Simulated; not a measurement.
# Be3Cl6, r2SCANh: a self-consistent calculation at fixed positions

Program: an electronic-structure code (development build), plane waves with its own PAW datasets. The cell is a known structure type with other elements put in, then strained and with its atoms displaced. It was generated, and needn't be a real material.

## Input

Lengths are in Å, energies in eV and positions fractional. Keys for the starting density, mixing and convergence are left out.

```yaml
crystal:
  lattice:
    - [6.008325, -0.017808, 0.029807]
    - [-3.019585, 5.242605, 0.006053]
    - [0.032967, 0.026764, 6.667456]
  atoms:
    - { symbol: Be, position: [0.46784, 0.001243, 0.339442] }
    - { symbol: Be, position: [0.99135, 0.458844, 0.661379] }
    - { symbol: Be, position: [0.508224, 0.52618, 0.997144] }
    - { symbol: Cl, position: [0.435636, 0.278406, 0.19163] }
    - { symbol: Cl, position: [0.71129, 0.118969, 0.565101] }
    - { symbol: Cl, position: [0.816871, 0.567504, 0.883732] }
    - { symbol: Cl, position: [0.310491, 0.41645, 0.789277] }
    - { symbol: Cl, position: [0.151904, 0.738407, 0.447751] }
    - { symbol: Cl, position: [0.568893, 0.823809, 0.129505] }
kpoints:
  mp_grid: { grid: [2, 2, 2], shift: [0, 0, 0] }
magnetization:
  spin_polarized: false
scf:
  occupations: { method: fermi_dirac }
hamiltonian:
  pseudopotentials: { kind: paw }
  xc: r2scanh
basis:
  ecutwfc: 500
```

## Result

The hybrid ran on the mesh above. Its free energy and density were then corrected to a 4×4×3 mesh, by adding the change that an r2SCAN run showed between the two meshes.

- Free energy: -6792.8077 eV per cell, -754.7564 eV per atom (its zero depends on the PAW datasets)
- Valence electrons: 48
- k-points at the start of the run: 8
- Spin: not polarised

Electrons near each atom are the smooth valence density's integral over a sphere (radii in Å: Be 1.31, Cl 1.28). The spheres may overlap, only waves up to 11 Å⁻¹ are summed, and the values aren't ionic charges.

| Atom | Electrons |
|---|---|
| Be 1 | 2.74 |
| Be 2 | 2.15 |
| Be 3 | 3.93 |
| Cl 4 | 6.43 |
| Cl 5 | 6.36 |
| Cl 6 | 6.41 |
| Cl 7 | 6.43 |
| Cl 8 | 6.39 |
| Cl 9 | 6.42 |

Long-wave Fourier components of the smooth valence density, as the integral over the cell of the density times exp(-iG·r), in electrons:

| h k l | d, Å | Re | Im |
|---|---|---|---|
| 0 0 1 | 6.667 | 1.09 | 0.32 |
| 0 1 0 | 5.234 | -5.84 | 0.71 |
| 1 -1 0 | 5.224 | -3.08 | -0.97 |
| 1 0 0 | 5.197 | -9.31 | 0.83 |
| 0 1 1 | 4.133 | -4.27 | -6.83 |
| 1 0 1 | 4.124 | -8.30 | 9.38 |
| 1 -1 1 | 4.121 | 9.19 | 0.13 |
| 1 -1 -1 | 4.103 | 13.2 | -2.06 |
| 0 1 -1 | 4.101 | -9.73 | 8.48 |
| 1 0 -1 | 4.074 | -3.79 | -4.45 |
| 0 0 2 | 3.333 | -0.21 | -1.17 |
| 1 -2 0 | 3.025 | -4.87 | 9.03 |
| 1 1 0 | 3.009 | -2.44 | 7.38 |
| 2 -1 0 | 3.004 | -4.90 | -7.85 |

This state isn't known to be the ground state.
